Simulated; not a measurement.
# Np4Se10, PBE: a self-consistent calculation at fixed positions

Program: an electronic-structure code (development build), plane waves with its own PAW datasets. The cell matches entry 4335678 of the Crystallography Open Database, at 1.047 times its volume per atom.

## Input

Lengths are in Å, energies in eV and positions fractional. Keys for the starting density, mixing and convergence are left out.

```yaml
crystal:
  lattice:
    - [5.532396, 0.0, 0.0]
    - [0.0, 5.532396, 0.0]
    - [0.0, 0.0, 10.806083]
  atoms:
    - { symbol: Np, position: [0.25, 0.25, 0.3509] }
    - { symbol: Np, position: [0.25, 0.25, 0.8509] }
    - { symbol: Np, position: [0.75, 0.75, 0.6491] }
    - { symbol: Np, position: [0.75, 0.75, 0.1491] }
    - { symbol: Se, position: [0.25, 0.50693, 0.10307] }
    - { symbol: Se, position: [0.99307, 0.25, 0.60307] }
    - { symbol: Se, position: [0.25, 0.99307, 0.10307] }
    - { symbol: Se, position: [0.50693, 0.25, 0.60307] }
    - { symbol: Se, position: [0.75, 0.49307, 0.89693] }
    - { symbol: Se, position: [0.49307, 0.75, 0.39693] }
    - { symbol: Se, position: [0.75, 0.00693, 0.89693] }
    - { symbol: Se, position: [0.00693, 0.75, 0.39693] }
    - { symbol: Se, position: [0.75, 0.25, 0.25] }
    - { symbol: Se, position: [0.25, 0.75, 0.75] }
kpoints:
  mp_grid: { grid: [3, 3, 2], shift: [0.5, 0.5, 0.0] }
magnetization:
  spin_polarized: false
scf:
  occupations: { method: fermi_dirac }
  lower_state_search: "off"
hamiltonian:
  pseudopotentials: { kind: paw }
  xc: pbe
basis:
  ecutwfc: 420
```

## Result

- Free energy: -112959.4336 eV per cell, -8068.5310 eV per atom (its zero depends on the PAW datasets)
- Energy extrapolated to zero smearing: -112958.3917 eV per cell
- Valence electrons: 220
- k-points at the start of the run: 6
- Spin: not polarised

Electrons near each atom are the smooth valence density's integral over a sphere (radii in Å: Np 1.40, Se 1.40). The spheres may overlap, only waves up to 11 Å⁻¹ are summed, and the values aren't ionic charges.

| Atom | Electrons |
|---|---|
| Np 1 | 11.97 |
| Np 2 | 11.97 |
| Np 3 | 11.97 |
| Np 4 | 11.97 |
| Se 5 | 14.99 |
| Se 6 | 14.99 |
| Se 7 | 14.99 |
| Se 8 | 14.99 |
| Se 9 | 14.99 |
| Se 10 | 14.99 |
| Se 11 | 14.99 |
| Se 12 | 14.99 |
| Se 13 | 15.04 |
| Se 14 | 15.04 |

Long-wave Fourier components of the smooth valence density, as the integral over the cell of the density times exp(-iG·r), in electrons:

| h k l | d, Å | Re | Im |
|---|---|---|---|
| 0 0 2 | 5.403 | -11.0 | 0.00 |
| 0 1 1 | 4.925 | 6.90 | 0.00 |
| 0 1 -1 | 4.925 | -6.90 | 0.00 |
| 1 0 1 | 4.925 | -6.90 | 0.00 |
| 1 0 -1 | 4.925 | 6.90 | 0.00 |
| 1 1 0 | 3.912 | -5.66 | 0.00 |
| 1 -1 0 | 3.912 | 5.66 | 0.00 |
| 0 1 2 | 3.865 | -12.6 | 0.00 |
| 0 1 -2 | 3.865 | 12.6 | 0.00 |
| 1 0 2 | 3.865 | -12.6 | 0.00 |
| 1 0 -2 | 3.865 | 12.6 | 0.00 |
| 1 1 2 | 3.169 | -13.1 | 0.00 |
| 1 1 -2 | 3.169 | -13.1 | 0.00 |
| 1 -1 2 | 3.169 | 13.1 | 0.00 |

This state isn't known to be the ground state.
